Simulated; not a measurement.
# Ta2F7SrLi2, r2SCAN: a self-consistent calculation at fixed positions

Program: an electronic-structure code (development build), plane waves with its own PAW datasets. The cell is a known structure type with other elements put in, at an estimated volume, with no exact symmetry. It was generated, and needn't be a real material.

## Input

Lengths are in Å, energies in eV and positions fractional. Keys for the starting density, mixing and convergence are left out.

```yaml
crystal:
  lattice:
    - [0.02464377, 4.06024341, -0.16798453]
    - [4.27599027, 0.02464377, 0.08406076]
    - [1.95665213, 2.42945524, -10.03959133]
  atoms:
    - { symbol: Ta, position: [0.359209, 0.414767, 0.237755] }
    - { symbol: Ta, position: [0.643338, 0.649095, 0.76333] }
    - { symbol: F, position: [0.319269, 0.250706, 0.443919] }
    - { symbol: F, position: [0.690156, 0.688993, 0.565821] }
    - { symbol: F, position: [0.552178, 0.112474, 0.811022] }
    - { symbol: F, position: [0.109387, 0.514381, 0.814651] }
    - { symbol: F, position: [0.447902, 0.942688, 0.188744] }
    - { symbol: F, position: [0.915487, 0.398022, 0.203318] }
    - { symbol: Sr, position: [0.024018, 0.965068, 0.006766] }
    - { symbol: F, position: [0.543731, 0.511152, 0.988195] }
    - { symbol: Li, position: [0.75124, 0.201418, 0.487073] }
    - { symbol: Li, position: [0.234414, 0.697253, 0.502125] }
kpoints:
  mp_grid: { grid: [5, 4, 2], shift: [0.0, 0.5, 0.5] }
magnetization:
  spin_polarized: false
scf:
  occupations: { method: fermi_dirac }
  lower_state_search: "off"
hamiltonian:
  pseudopotentials: { kind: paw }
  xc: r2scan
basis:
  ecutwfc: 500
```

## Result

- Free energy: -29526.5543 eV per cell, -2460.5462 eV per atom (its zero depends on the PAW datasets)
- Energy extrapolated to zero smearing: -29526.3844 eV per cell
- Valence electrons: 91
- k-points at the start of the run: 20
- Spin: not polarised

Electrons near each atom are the smooth valence density's integral over a sphere (radii in Å: Ta 1.40, F 0.96, Sr 1.40, Li 1.40). The spheres may overlap, only waves up to 11 Å⁻¹ are summed, and the values aren't ionic charges.

| Atom | Electrons |
|---|---|
| Ta 1 | 11.35 |
| Ta 2 | 11.22 |
| F 3 | 6.76 |
| F 4 | 6.77 |
| F 5 | 6.76 |
| F 6 | 6.77 |
| F 7 | 6.76 |
| F 8 | 6.82 |
| Sr 9 | 7.97 |
| F 10 | 6.73 |
| Li 11 | 2.82 |
| Li 12 | 2.75 |

Long-wave Fourier components of the smooth valence density, as its integral over the cell times exp(-iG·r), in electrons:

| h k l | d, Å | Re | Im |
|---|---|---|---|
| 0 0 1 | 9.967 | 9.25 | 0.08 |
| 0 0 2 | 4.984 | -11.2 | 1.42 |
| 0 1 0 | 4.213 | -15.9 | -0.91 |
| 0 1 1 | 4.145 | -13.1 | -0.09 |
| 1 0 1 | 4.033 | -12.2 | -0.94 |
| 1 0 0 | 3.909 | -16.4 | 0.00 |
| 0 1 -1 | 3.661 | 14.0 | 2.08 |
| 1 0 2 | 3.589 | 13.6 | -0.37 |
| 0 1 2 | 3.531 | 18.0 | 0.51 |
| 1 0 -1 | 3.341 | 14.3 | 1.37 |
| 0 0 3 | 3.322 | -21.3 | 2.21 |
| 0 1 -2 | 2.975 | -0.23 | 3.93 |
| 1 0 3 | 2.963 | 4.49 | 2.36 |
| 1 1 1 | 2.961 | 9.08 | -3.82 |

This state isn't known to be the ground state.
